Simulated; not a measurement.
# B4K6La2, r2SCAN: a self-consistent calculation at fixed positions

Program: an electronic-structure code (development build), plane waves with its own PAW datasets. The cell is a known structure type with other elements put in, at an estimated volume. It was generated, and needn't be a real material.

## Input

Lengths are in Å, energies in eV and positions fractional. Keys for the starting density, mixing and convergence are left out.

```yaml
crystal:
  lattice:
    - [3.273872, 5.670513, 0.0]
    - [-3.273872, 5.670513, 0.0]
    - [0.0, 0.0, 8.21352]
  atoms:
    - { symbol: B, position: [0.3333, 0.3334, 0.0] }
    - { symbol: B, position: [0.6666, 0.6667, 0.5] }
    - { symbol: B, position: [0.6667, 0.6666, 0.0] }
    - { symbol: B, position: [0.3334, 0.3333, 0.5] }
    - { symbol: K, position: [0.48, 0.51, 0.25] }
    - { symbol: K, position: [0.49, 0.99, 0.75] }
    - { symbol: K, position: [0.01, 0.48, 0.25] }
    - { symbol: K, position: [0.52, 0.49, 0.75] }
    - { symbol: K, position: [0.51, 0.01, 0.25] }
    - { symbol: K, position: [0.99, 0.52, 0.75] }
    - { symbol: La, position: [0.0, 0.0, 0.0] }
    - { symbol: La, position: [0.0, 0.0, 0.5] }
kpoints:
  mp_grid: { grid: [3, 3, 3], shift: [0.0, 0.0, 0.0] }
magnetization:
  spin_polarized: false
scf:
  occupations: { method: cold, width: 0.0511 }
  lower_state_search: "off"
hamiltonian:
  pseudopotentials: { kind: paw }
  xc: r2scan
basis:
  ecutwfc: 500
```

## Result

- Free energy: -22390.7650 eV per cell, -1865.8971 eV per atom (its zero depends on the PAW datasets)
- Energy extrapolated to zero smearing: -22390.7620 eV per cell
- Valence electrons: 88
- k-points at the start of the run: 14
- Spin: not polarised

Electrons near each atom are the smooth valence density's integral over a sphere (radii in Å: B 1.15, K 1.40, La 1.40). The spheres may overlap, only waves up to 11 Å⁻¹ are summed, and the values aren't ionic charges.

| Atom | Electrons |
|---|---|
| B 1 | 2.23 |
| B 2 | 2.23 |
| B 3 | 2.23 |
| B 4 | 2.23 |
| K 5 | 8.00 |
| K 6 | 8.00 |
| K 7 | 8.00 |
| K 8 | 8.00 |
| K 9 | 8.00 |
| K 10 | 8.00 |
| La 11 | 8.13 |
| La 12 | 8.12 |

Long-wave Fourier components of the smooth valence density, as its integral over the cell times exp(-iG·r), in electrons:

| h k l | d, Å | Re | Im |
|---|---|---|---|
| 1 1 0 | 5.670 | -3.93 | 0.00 |
| 0 1 0 | 5.670 | -3.94 | 0.00 |
| 1 0 0 | 5.670 | -3.94 | 0.00 |
| 1 1 1 | 4.666 | 1.69 | 0.00 |
| 1 1 -1 | 4.666 | -1.69 | 0.00 |
| 0 1 1 | 4.666 | -1.69 | 0.00 |
| 0 1 -1 | 4.666 | 1.69 | 0.00 |
| 1 0 1 | 4.666 | -1.69 | 0.00 |
| 1 0 -1 | 4.666 | 1.69 | 0.00 |
| 0 0 2 | 4.107 | -17.1 | 0.00 |
| 1 1 2 | 3.326 | 16.8 | 0.00 |
| 1 1 -2 | 3.326 | 16.8 | 0.00 |
| 0 1 2 | 3.326 | 16.8 | 0.00 |
| 0 1 -2 | 3.326 | 16.8 | 0.00 |

This state isn't known to be the ground state.
